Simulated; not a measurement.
# F6TlBi3, a composed functional: a self-consistent calculation at fixed positions

Program: an electronic-structure code (development build), plane waves with its own PAW datasets. The cell is a known structure type with other elements put in, then strained and with its atoms displaced. It was generated, and needn't be a real material.

## Input

Lengths are in Å, energies in eV and positions fractional. Keys for the starting density, mixing and convergence are left out.

```yaml
crystal:
  lattice:
    - [0.011134, 6.57166, -0.127567]
    - [6.330537, 0.011134, 0.191424]
    - [3.034949, 3.381953, -4.607988]
  atoms:
    - { symbol: F, position: [0.996944, 0.294257, 0.00044] }
    - { symbol: F, position: [0.265093, 0.991618, 0.982181] }
    - { symbol: F, position: [0.004268, 0.665694, 0.003951] }
    - { symbol: F, position: [0.672207, 0.002841, 0.021413] }
    - { symbol: Tl, position: [0.011736, 0.981305, 0.002467] }
    - { symbol: F, position: [0.236301, 0.237854, 0.533141] }
    - { symbol: F, position: [0.783734, 0.770781, 0.460275] }
    - { symbol: Bi, position: [0.511574, 0.537183, 0.946833] }
    - { symbol: Bi, position: [0.764428, 0.295314, 0.472652] }
    - { symbol: Bi, position: [0.271725, 0.795781, 0.477825] }
kpoints:
  mp_grid: { grid: [2, 2, 3], shift: [0, 0, 0] }
magnetization:
  spin_polarized: false
scf:
  occupations: { method: methfessel_paxton, width: 0.0663 }
hamiltonian:
  pseudopotentials: { kind: paw }
  xc: { exchange: pbe, correlation: pbe, exx: { coeff: 0.226 } }
basis:
  ecutwfc: 420
```

## Result

The hybrid ran on the mesh above. Its free energy and density were then corrected to a 4×4×4 mesh, by adding the change that a PBE run showed between the two meshes.

- Free energy: -53474.2162 eV per cell, -5347.4216 eV per atom (its zero depends on the PAW datasets)
- Valence electrons: 100
- k-points at the start of the run: 8
- Spin: not polarised

Electrons near each atom are the smooth valence density's integral over a sphere (radii in Å: F 0.96, Tl 1.40, Bi 1.40). The spheres may overlap, only waves up to 11 Å⁻¹ are summed, and the values aren't ionic charges.

| Atom | Electrons |
|---|---|
| F 1 | 6.78 |
| F 2 | 7.11 |
| F 3 | 6.79 |
| F 4 | 6.72 |
| Tl 5 | 12.90 |
| F 6 | 6.70 |
| F 7 | 6.77 |
| Bi 8 | 12.60 |
| Bi 9 | 12.44 |
| Bi 10 | 12.45 |

Long-wave Fourier components of the smooth valence density, as its integral over the cell times exp(-iG·r), in electrons:

| h k l | d, Å | Re | Im |
|---|---|---|---|
| 1 0 1 | 5.459 | 11.6 | -4.63 |
| 0 1 0 | 5.373 | 7.92 | 3.34 |
| 1 0 0 | 5.261 | 9.14 | -0.81 |
| 0 1 1 | 5.083 | 7.51 | -0.66 |
| 0 0 1 | 4.631 | 11.3 | -0.40 |
| 1 1 1 | 4.567 | 5.89 | 4.05 |
| 1 -1 0 | 4.543 | 2.33 | -4.11 |
| 1 -1 1 | 3.363 | 13.1 | 8.70 |
| 2 0 1 | 3.284 | 45.8 | -6.05 |
| 1 1 0 | 3.278 | 13.2 | -9.04 |
| 1 1 2 | 3.226 | 16.6 | 1.67 |
| 0 2 1 | 3.161 | 44.8 | -8.10 |
| 1 -1 -1 | 3.135 | 11.3 | -2.12 |
| 0 1 -1 | 2.842 | 3.15 | 4.74 |

This state isn't known to be the ground state.
